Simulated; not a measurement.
# Os2Hf2, PBE: a self-consistent calculation at fixed positions

Program: an electronic-structure code (development build), plane waves with its own PAW datasets. The cell matches entry 1523505 of the Crystallography Open Database, at 1.002 times its volume per atom.

## Input

Lengths are in Å, energies in eV and positions fractional. Keys for the starting density, mixing and convergence are left out.

```yaml
crystal:
  lattice:
    - [3.24087196, 0.0, 3.24087196]
    - [0.0, 3.24087196, 0.0]
    - [3.24087196, 0.0, -3.24087196]
  atoms:
    - { symbol: Os, position: [0.0, 0.5, 0.5] }
    - { symbol: Os, position: [0.5, 0.5, 0.0] }
    - { symbol: Hf, position: [0.0, 0.0, 0.0] }
    - { symbol: Hf, position: [0.5, 0.0, 0.5] }
kpoints:
  mp_grid: { grid: [4, 6, 4], shift: [0.5, 0.0, 0.5] }
magnetization:
  spin_polarized: false
scf:
  occupations: { method: fermi_dirac }
hamiltonian:
  pseudopotentials: { kind: paw }
  xc: pbe
basis:
  ecutwfc: 420
```

## Result

- Free energy: -54214.3810 eV per cell, -13553.5952 eV per atom (its zero depends on the PAW datasets)
- Energy extrapolated to zero smearing: -54214.3651 eV per cell
- Valence electrons: 84
- k-points at the start of the run: 12
- Spin: not polarised

Electrons near each atom are the smooth valence density's integral over a sphere (radii in Å: Os 1.40, Hf 1.40). The spheres may overlap, only waves up to 11 Å⁻¹ are summed, and the values aren't ionic charges.

| Atom | Electrons |
|---|---|
| Os 1 | 14.94 |
| Os 2 | 14.94 |
| Hf 3 | 24.25 |
| Hf 4 | 24.25 |

Long-wave Fourier components of the smooth valence density, as its integral over the cell times exp(-iG·r), in electrons:

| h k l | d, Å | Re | Im |
|---|---|---|---|
| 0 1 0 | 3.241 | 16.9 | 0.00 |
| 1 0 1 | 3.241 | 16.9 | 0.00 |
| 1 0 -1 | 3.241 | 16.9 | 0.00 |
| 0 0 2 | 2.292 | 40.8 | 0.00 |
| 1 1 1 | 2.292 | 40.8 | 0.00 |
| 1 1 -1 | 2.292 | 40.8 | 0.00 |
| 1 -1 1 | 2.292 | 40.8 | 0.00 |
| 1 -1 -1 | 2.292 | 40.8 | 0.00 |
| 2 0 0 | 2.292 | 40.8 | 0.00 |
| 0 1 2 | 1.871 | 13.5 | 0.00 |
| 0 1 -2 | 1.871 | 13.5 | 0.00 |
| 2 1 0 | 1.871 | 13.5 | 0.00 |
| 2 -1 0 | 1.871 | 13.5 | 0.00 |
| 0 2 0 | 1.620 | 24.2 | 0.00 |

This state isn't known to be the ground state.
